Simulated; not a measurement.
# Re2B4, PBE: a self-consistent calculation at fixed positions

Program: an electronic-structure code (development build), plane waves with its own PAW datasets. The cell is a slab in vacuum. It was generated, and needn't be a real material.

## Input

Lengths are in Å, energies in eV and positions fractional. Keys for the starting density, mixing and convergence are left out.

```yaml
crystal:
  lattice:
    - [2.865752, 0.0, 0.0]
    - [1.498833, -2.4459, 0.0]
    - [0.0, 0.0, 15.054932]
  atoms:
    - { symbol: Re, position: [0.335972, 0.3586, 0.197625] }
    - { symbol: Re, position: [0.67389, 0.696173, 0.446152] }
    - { symbol: B, position: [0.32937, 0.357361, 0.346181] }
    - { symbol: B, position: [0.678699, 0.681164, 0.098596] }
    - { symbol: B, position: [0.337782, 0.343758, 0.048043] }
    - { symbol: B, position: [0.668172, 0.706709, 0.299578] }
kpoints:
  mp_grid: { grid: [7, 7, 1], shift: [0.0, 0.0, 0.0] }
magnetization:
  spin_polarized: false
scf:
  occupations: { method: fermi_dirac }
  lower_state_search: "off"
hamiltonian:
  pseudopotentials: { kind: paw }
  xc: pbe
basis:
  ecutwfc: 420
```

## Result

- Free energy: -22357.8500 eV per cell, -3726.3083 eV per atom (its zero depends on the PAW datasets)
- Energy extrapolated to zero smearing: -22357.7784 eV per cell
- Valence electrons: 42
- k-points at the start of the run: 25
- Spin: not polarised

Electrons near each atom are the smooth valence density's integral over a sphere (radii in Å: Re 1.40, B 1.15). The spheres may overlap, only waves up to 11 Å⁻¹ are summed, and the values aren't ionic charges.

| Atom | Electrons |
|---|---|
| Re 1 | 14.30 |
| Re 2 | 13.80 |
| B 3 | 3.57 |
| B 4 | 3.40 |
| B 5 | 2.83 |
| B 6 | 3.55 |

Long-wave Fourier components of the smooth valence density, as its integral over the cell times exp(-iG·r), in electrons:

| h k l | d, Å | Re | Im |
|---|---|---|---|
| 0 0 1 | 15.055 | -6.45 | -26.4 |
| 0 0 2 | 7.527 | -0.23 | 0.23 |
| 0 0 3 | 5.018 | -11.4 | -6.75 |
| 0 0 4 | 3.764 | 2.95 | 13.9 |
| 0 0 5 | 3.011 | 6.34 | -7.70 |
| 0 0 6 | 2.509 | -0.46 | 0.07 |
| 1 1 0 | 2.502 | -8.80 | 1.74 |
| 1 1 1 | 2.468 | 6.99 | 11.1 |
| 1 1 -1 | 2.468 | -1.14 | 1.00 |
| 0 1 0 | 2.446 | -7.75 | 1.29 |
| 1 0 0 | 2.443 | -7.86 | 0.23 |
| 0 1 1 | 2.414 | -1.78 | -1.24 |
| 0 1 -1 | 2.414 | 2.39 | -12.2 |
| 1 0 1 | 2.412 | -1.57 | -1.35 |

This state isn't known to be the ground state.
